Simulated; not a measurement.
# Au2Si2Ce, LDA: a self-consistent calculation at fixed positions

Program: an electronic-structure code (development build), plane waves with its own PAW datasets. The cell is strained, with displaced atoms. It was generated, and needn't be a real material.

## Input

Lengths are in Å, energies in eV and positions fractional. Keys for the starting density, mixing and convergence are left out.

```yaml
crystal:
  lattice:
    - [-0.105985, 4.329504, -0.038134]
    - [4.31037, -0.105985, 0.008079]
    - [2.092631, 2.156893, -5.152374]
  atoms:
    - { symbol: Au, position: [0.711926, 0.275355, 0.484014], spin: 0.0 }
    - { symbol: Au, position: [0.32587, 0.76894, 0.489427], spin: 0.0 }
    - { symbol: Si, position: [0.382085, 0.391011, 0.210762], spin: 0.0 }
    - { symbol: Si, position: [0.543756, 0.59126, 0.811541], spin: 0.0 }
    - { symbol: Ce, position: [0.026007, 0.021046, 0.981434], spin: 1.0 }
kpoints:
  mp_grid: { grid: [5, 5, 4], shift: [0.0, 0.0, 0.5] }
magnetization:
  spin_polarized: true
scf:
  occupations: { method: fermi_dirac, width: 0.0502 }
hamiltonian:
  pseudopotentials: { kind: paw }
  xc: lda
basis:
  ecutwfc: 420
```

## Result

- Free energy: -33346.6205 eV per cell, -6669.3241 eV per atom (its zero depends on the PAW datasets)
- Energy extrapolated to zero smearing: -33346.5922 eV per cell
- Valence electrons: 58
- k-points at the start of the run: 50
- Spin: collinear
- Total spin moment of the cell: about 0.6 μB

Electrons near each atom are the smooth valence density's integral over a sphere (radii in Å: Au 1.40, Si 1.40, Ce 1.40). The spheres may overlap, only waves up to 11 Å⁻¹ are summed, and the values aren't ionic charges. The spin moments are the program's own, from other spheres that don't overlap.

| Atom | Electrons | Spin moment, μB |
|---|---|---|
| Au 1 | 18.03 | 0.00 |
| Au 2 | 18.08 | 0.00 |
| Si 3 | 3.75 | 0.00 |
| Si 4 | 3.79 | 0.00 |
| Ce 5 | 9.33 | 0.53 |

Long-wave Fourier components of the smooth valence density, as the integral over the cell of the density times exp(-iG·r), in electrons:

| h k l | d, Å | Re | Im |
|---|---|---|---|
| 0 0 1 | 5.137 | -21.8 | -1.78 |
| 1 0 1 | 4.011 | 14.3 | -1.22 |
| 0 1 0 | 3.976 | 2.88 | -0.99 |
| 0 1 1 | 3.967 | 3.57 | -0.09 |
| 1 0 0 | 3.962 | -6.64 | -0.71 |
| 1 -1 0 | 3.129 | -15.3 | -0.18 |
| 1 1 1 | 2.980 | -15.1 | 3.46 |
| 1 0 2 | 2.708 | -3.79 | -0.09 |
| 1 -1 1 | 2.690 | 23.4 | 2.37 |
| 0 1 -1 | 2.684 | 4.67 | -1.05 |
| 0 1 2 | 2.676 | 4.29 | 0.34 |
| 1 0 -1 | 2.662 | 10.4 | -2.37 |
| 1 -1 -1 | 2.655 | 23.5 | -1.58 |
| 1 1 2 | 2.588 | 22.4 | -1.88 |

This state isn't known to be the ground state. An open f shell has many self-consistent states, and a run often ends in a higher one.
